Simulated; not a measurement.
# Ag3Bi3Se6, r2SCAN: a self-consistent calculation at fixed positions

Program: an electronic-structure code (development build), plane waves with its own PAW datasets. The cell is a known structure type with other elements put in, at an estimated volume. It was generated, and needn't be a real material.

## Input

Lengths are in Å, energies in eV and positions fractional. Keys for the starting density, mixing and convergence are left out.

```yaml
crystal:
  lattice:
    - [2.110295, 3.655138, 0.0]
    - [-2.110295, 3.655138, 0.0]
    - [0.0, 0.0, 19.600999]
  atoms:
    - { symbol: Ag, position: [0.0, 0.0, 0.5] }
    - { symbol: Ag, position: [0.33333, 0.33334, 0.66667] }
    - { symbol: Ag, position: [0.66667, 0.66666, 0.33333] }
    - { symbol: Bi, position: [0.0, 0.0, 0.0] }
    - { symbol: Bi, position: [0.33333, 0.33334, 0.163] }
    - { symbol: Bi, position: [0.66667, 0.66666, 0.837] }
    - { symbol: Se, position: [0.0, 0.0, 0.25] }
    - { symbol: Se, position: [0.0, 0.0, 0.75] }
    - { symbol: Se, position: [0.33333, 0.33334, 0.417] }
    - { symbol: Se, position: [0.66667, 0.66666, 0.583] }
    - { symbol: Se, position: [0.33333, 0.33334, 0.917] }
    - { symbol: Se, position: [0.66667, 0.66666, 0.083] }
kpoints:
  mp_grid: { grid: [5, 5, 1], shift: [0.0, 0.0, 0.5] }
magnetization:
  spin_polarized: false
scf:
  occupations: { method: gaussian, width: 0.13 }
  lower_state_search: "off"
hamiltonian:
  pseudopotentials: { kind: paw }
  xc: r2scan
basis:
  ecutwfc: 500
```

## Result

- Free energy: -92914.5765 eV per cell, -7742.8814 eV per atom (its zero depends on the PAW datasets)
- Energy extrapolated to zero smearing: -92914.5442 eV per cell
- Valence electrons: 198
- k-points at the start of the run: 5
- Spin: not polarised

Electrons near each atom are the smooth valence density's integral over a sphere (radii in Å: Ag 1.40, Bi 1.40, Se 1.40). The spheres may overlap, only waves up to 11 Å⁻¹ are summed, and the values aren't ionic charges.

| Atom | Electrons |
|---|---|
| Ag 1 | 17.77 |
| Ag 2 | 17.81 |
| Ag 3 | 17.81 |
| Bi 4 | 12.73 |
| Bi 5 | 12.68 |
| Bi 6 | 12.68 |
| Se 7 | 14.91 |
| Se 8 | 14.91 |
| Se 9 | 14.81 |
| Se 10 | 14.81 |
| Se 11 | 15.11 |
| Se 12 | 15.11 |

Long-wave Fourier components of the smooth valence density, as its integral over the cell times exp(-iG·r), in electrons:

| h k l | d, Å | Re | Im |
|---|---|---|---|
| 0 0 1 | 19.601 | -7.66 | 0.00 |
| 0 0 2 | 9.800 | 1.38 | 0.00 |
| 0 0 3 | 6.534 | 4.63 | 0.00 |
| 0 0 4 | 4.900 | -1.42 | 0.00 |
| 0 0 5 | 3.920 | -11.6 | 0.00 |
| 0 1 1 | 3.593 | 4.92 | 0.00 |
| 0 1 -1 | 3.593 | -10.0 | 0.00 |
| 1 0 1 | 3.593 | 4.92 | 0.00 |
| 1 0 -1 | 3.593 | -10.0 | 0.00 |
| 1 1 1 | 3.593 | -10.0 | 0.00 |
| 1 1 -1 | 3.593 | 4.92 | 0.00 |
| 0 1 2 | 3.425 | -0.85 | 0.00 |
| 0 1 -2 | 3.425 | -2.62 | 0.00 |
| 1 0 2 | 3.425 | -0.85 | 0.00 |

This state isn't known to be the ground state.
